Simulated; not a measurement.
# Ta12, r2SCAN: a self-consistent calculation at fixed positions

Program: an electronic-structure code (development build), plane waves with its own PAW datasets. The cell is a slab in vacuum. It was generated, and needn't be a real material.

## Input

Lengths are in Å, energies in eV and positions fractional. Keys for the starting density, mixing and convergence are left out.

```yaml
crystal:
  lattice:
    - [2.887664, 0.0, 0.0]
    - [-0.95068, -2.615222, 0.0]
    - [0.0, 0.0, 37.42226]
  atoms:
    - { symbol: Ta, position: [0.741151, 0.266643, 0.029756] }
    - { symbol: Ta, position: [0.266653, 0.785738, 0.09081] }
    - { symbol: Ta, position: [0.789603, 0.334681, 0.154379] }
    - { symbol: Ta, position: [0.313411, 0.825757, 0.215985] }
    - { symbol: Ta, position: [0.828666, 0.397253, 0.275971] }
    - { symbol: Ta, position: [0.345003, 0.934, 0.337721] }
    - { symbol: Ta, position: [0.86917, 0.44641, 0.398206] }
    - { symbol: Ta, position: [0.380659, 0.982325, 0.459211] }
    - { symbol: Ta, position: [0.887961, 0.496732, 0.52356] }
    - { symbol: Ta, position: [0.419101, 0.022278, 0.583469] }
    - { symbol: Ta, position: [0.954365, 0.578107, 0.643507] }
    - { symbol: Ta, position: [0.430257, 0.105211, 0.70612] }
kpoints:
  mp_grid: { grid: [7, 7, 1], shift: [0.0, 0.0, 0.0] }
magnetization:
  spin_polarized: false
scf:
  occupations: { method: fermi_dirac }
  lower_state_search: "off"
hamiltonian:
  pseudopotentials: { kind: paw }
  xc: r2scan
basis:
  ecutwfc: 500
```

## Result

- Free energy: -119329.2915 eV per cell, -9944.1076 eV per atom (its zero depends on the PAW datasets)
- Energy extrapolated to zero smearing: -119329.0676 eV per cell
- Valence electrons: 156
- k-points at the start of the run: 25
- Spin: not polarised

Electrons near each atom are the smooth valence density's integral over a sphere (radii in Å: Ta 1.40). The spheres may overlap, only waves up to 11 Å⁻¹ are summed, and the values aren't ionic charges.

| Atom | Electrons |
|---|---|
| Ta 1 | 11.27 |
| Ta 2 | 11.40 |
| Ta 3 | 11.40 |
| Ta 4 | 11.48 |
| Ta 5 | 11.48 |
| Ta 6 | 11.46 |
| Ta 7 | 11.48 |
| Ta 8 | 11.40 |
| Ta 9 | 11.43 |
| Ta 10 | 11.52 |
| Ta 11 | 11.45 |
| Ta 12 | 11.23 |

Long-wave Fourier components of the smooth valence density, as its integral over the cell times exp(-iG·r), in electrons:

| h k l | d, Å | Re | Im |
|---|---|---|---|
| 0 0 1 | 37.422 | -33.6 | -36.5 |
| 0 0 2 | 18.711 | 2.67 | -33.3 |
| 0 0 3 | 12.474 | 12.0 | -7.56 |
| 0 0 4 | 9.356 | -2.88 | -1.21 |
| 0 0 5 | 7.484 | -4.52 | -9.92 |
| 0 0 6 | 6.237 | 1.44 | -12.1 |
| 0 0 7 | 5.346 | 4.73 | -2.28 |
| 0 0 8 | 4.678 | -3.43 | -1.13 |
| 0 0 9 | 4.158 | -3.14 | -7.35 |
| 0 0 10 | 3.742 | 1.75 | -7.49 |
| 0 0 11 | 3.402 | 4.62 | 1.24 |
| 0 0 12 | 3.119 | -4.60 | -2.51 |
| 0 0 13 | 2.879 | 0.47 | -10.6 |
| 1 0 0 | 2.714 | -2.79 | 0.95 |

This state isn't known to be the ground state.
